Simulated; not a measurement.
# ReSi2, LDA: a self-consistent calculation at fixed positions

Program: an electronic-structure code (development build), plane waves with its own PAW datasets. The cell is a crystal's, with a point defect. It was generated, and needn't be a real material.

## Input

Lengths are in Å, energies in eV and positions fractional. Keys for the starting density, mixing and convergence are left out.

```yaml
crystal:
  lattice:
    - [0.004699, 3.085361, 0.017197]
    - [3.148268, 0.004675, -0.003603]
    - [1.580904, 1.524022, -3.832622]
  atoms:
    - { symbol: Re, position: [0.307777, 0.369598, 0.320146] }
    - { symbol: Si, position: [0.638721, 0.699062, 0.662414] }
    - { symbol: Si, position: [0.036254, 0.973405, 0.002529] }
kpoints:
  mp_grid: { grid: [6, 6, 5], shift: [0.0, 0.0, 0.0] }
magnetization:
  spin_polarized: false
scf:
  occupations: { method: fermi_dirac, width: 0.0355 }
  lower_state_search: "off"
hamiltonian:
  pseudopotentials: { kind: paw }
  xc: lda
basis:
  ecutwfc: 420
```

## Result

- Free energy: -11825.2428 eV per cell, -3941.7476 eV per atom (its zero depends on the PAW datasets)
- Energy extrapolated to zero smearing: -11825.2409 eV per cell
- Valence electrons: 23
- k-points at the start of the run: 92
- Spin: not polarised

Electrons near each atom are the smooth valence density's integral over a sphere (radii in Å: Re 1.40, Si 1.40). The spheres may overlap, only waves up to 11 Å⁻¹ are summed, and the values aren't ionic charges.

| Atom | Electrons |
|---|---|
| Re 1 | 14.25 |
| Si 2 | 4.11 |
| Si 3 | 4.26 |

Long-wave Fourier components of the smooth valence density, as the integral over the cell of the density times exp(-iG·r), in electrons:

| h k l | d, Å | Re | Im |
|---|---|---|---|
| 0 0 1 | 3.839 | -3.49 | -7.77 |
| 0 1 1 | 2.915 | -2.62 | 6.89 |
| 0 1 0 | 2.910 | -4.84 | -4.71 |
| 1 0 0 | 2.874 | -2.49 | -6.94 |
| 1 0 1 | 2.852 | -4.86 | 4.48 |
| 1 1 1 | 2.207 | 5.93 | 0.06 |
| 1 -1 0 | 2.200 | 5.40 | 2.04 |
| 0 1 2 | 1.988 | 4.47 | -0.27 |
| 0 1 -1 | 1.984 | 4.22 | -1.34 |
| 1 0 -1 | 1.981 | 4.44 | 0.33 |
| 1 0 2 | 1.959 | 4.07 | 1.37 |
| 0 0 2 | 1.920 | -2.61 | 3.14 |
| 1 1 0 | 1.919 | -1.81 | 3.73 |
| 1 -1 -1 | 1.917 | -3.06 | 2.81 |

This state isn't known to be the ground state.
